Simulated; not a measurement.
# Br4Zn8N4, r2SCAN: a self-consistent calculation at fixed positions

Program: an electronic-structure code (development build), plane waves with its own PAW datasets. The cell is a slab in vacuum. It was generated, and needn't be a real material.

## Input

Lengths are in Å, energies in eV and positions fractional. Keys for the starting density, mixing and convergence are left out.

```yaml
crystal:
  lattice:
    - [6.047208, 0.0, 0.0]
    - [0.014346, -6.19368, 0.0]
    - [0.0, 0.0, 23.68319186]
  atoms:
    - { symbol: Br, position: [0.623597, 0.430048, 0.55306387] }
    - { symbol: Br, position: [0.127741, 0.586512, 0.624552] }
    - { symbol: Br, position: [0.112381, 0.093019, 0.37912887] }
    - { symbol: Br, position: [0.631744, 0.940808, 0.45509695] }
    - { symbol: Zn, position: [0.628656, 0.629181, 0.64109568] }
    - { symbol: Zn, position: [0.126996, 0.371544, 0.52025323] }
    - { symbol: Zn, position: [0.169716, 0.846111, 0.48459454] }
    - { symbol: Zn, position: [0.654539, 0.140092, 0.35890433] }
    - { symbol: Zn, position: [0.339276, 0.476245, 0.41340943] }
    - { symbol: Zn, position: [0.826605, 0.503144, 0.43699832] }
    - { symbol: Zn, position: [0.832067, 0.021561, 0.57312171] }
    - { symbol: Zn, position: [0.384556, 0.984398, 0.58821369] }
    - { symbol: "N", position: [0.651993, 0.423687, 0.38241695] }
    - { symbol: "N", position: [0.104679, 0.592446, 0.45549919] }
    - { symbol: "N", position: [0.103714, 0.101414, 0.54149079] }
    - { symbol: "N", position: [0.638662, 0.930471, 0.62391423] }
kpoints:
  mp_grid: { grid: [3, 3, 1], shift: [0.5, 0.5, 0.0] }
magnetization:
  spin_polarized: false
scf:
  occupations: { method: methfessel_paxton, width: 0.1285 }
  lower_state_search: "off"
hamiltonian:
  pseudopotentials: { kind: paw }
  xc: r2scan
efield:
  axis: 3
  dipole_correction: true
basis:
  ecutwfc: 500
```

## Result

- Free energy: -39316.8405 eV per cell, -2457.3025 eV per atom (its zero depends on the PAW datasets)
- Energy extrapolated to zero smearing: -39316.8405 eV per cell
- Valence electrons: 144
- k-points at the start of the run: 5
- Spin: not polarised

Electrons near each atom are the smooth valence density's integral over a sphere (radii in Å: Br 1.40, Zn 1.40, N 1.02). The spheres may overlap, only waves up to 11 Å⁻¹ are summed, and the values aren't ionic charges.

| Atom | Electrons |
|---|---|
| Br 1 | 6.15 |
| Br 2 | 6.06 |
| Br 3 | 6.06 |
| Br 4 | 6.11 |
| Zn 5 | 11.17 |
| Zn 6 | 11.74 |
| Zn 7 | 11.63 |
| Zn 8 | 11.23 |
| Zn 9 | 11.44 |
| Zn 10 | 12.08 |
| Zn 11 | 11.93 |
| Zn 12 | 11.55 |
| N 13 | 4.92 |
| N 14 | 5.09 |
| N 15 | 4.97 |
| N 16 | 4.99 |

Long-wave Fourier components of the smooth valence density, as its integral over the cell times exp(-iG·r), in electrons:

| h k l | d, Å | Re | Im |
|---|---|---|---|
| 0 0 1 | 23.683 | -121 | 1.65 |
| 0 0 2 | 11.842 | 64.0 | -2.17 |
| 0 0 3 | 7.894 | -5.28 | 1.22 |
| 0 1 0 | 6.194 | -1.87 | -2.14 |
| 1 0 0 | 6.047 | -1.95 | 4.16 |
| 0 1 1 | 5.992 | -13.5 | 7.45 |
| 0 1 -1 | 5.992 | 17.3 | -4.09 |
| 0 0 4 | 5.921 | -28.4 | 0.54 |
| 1 0 1 | 5.859 | -3.50 | -1.14 |
| 1 0 -1 | 5.859 | -2.91 | 3.30 |
| 0 1 2 | 5.488 | 15.5 | -15.6 |
| 0 1 -2 | 5.488 | -19.5 | 14.7 |
| 1 0 2 | 5.386 | 15.8 | -9.76 |
| 1 0 -2 | 5.386 | 14.3 | -15.8 |

This state isn't known to be the ground state.
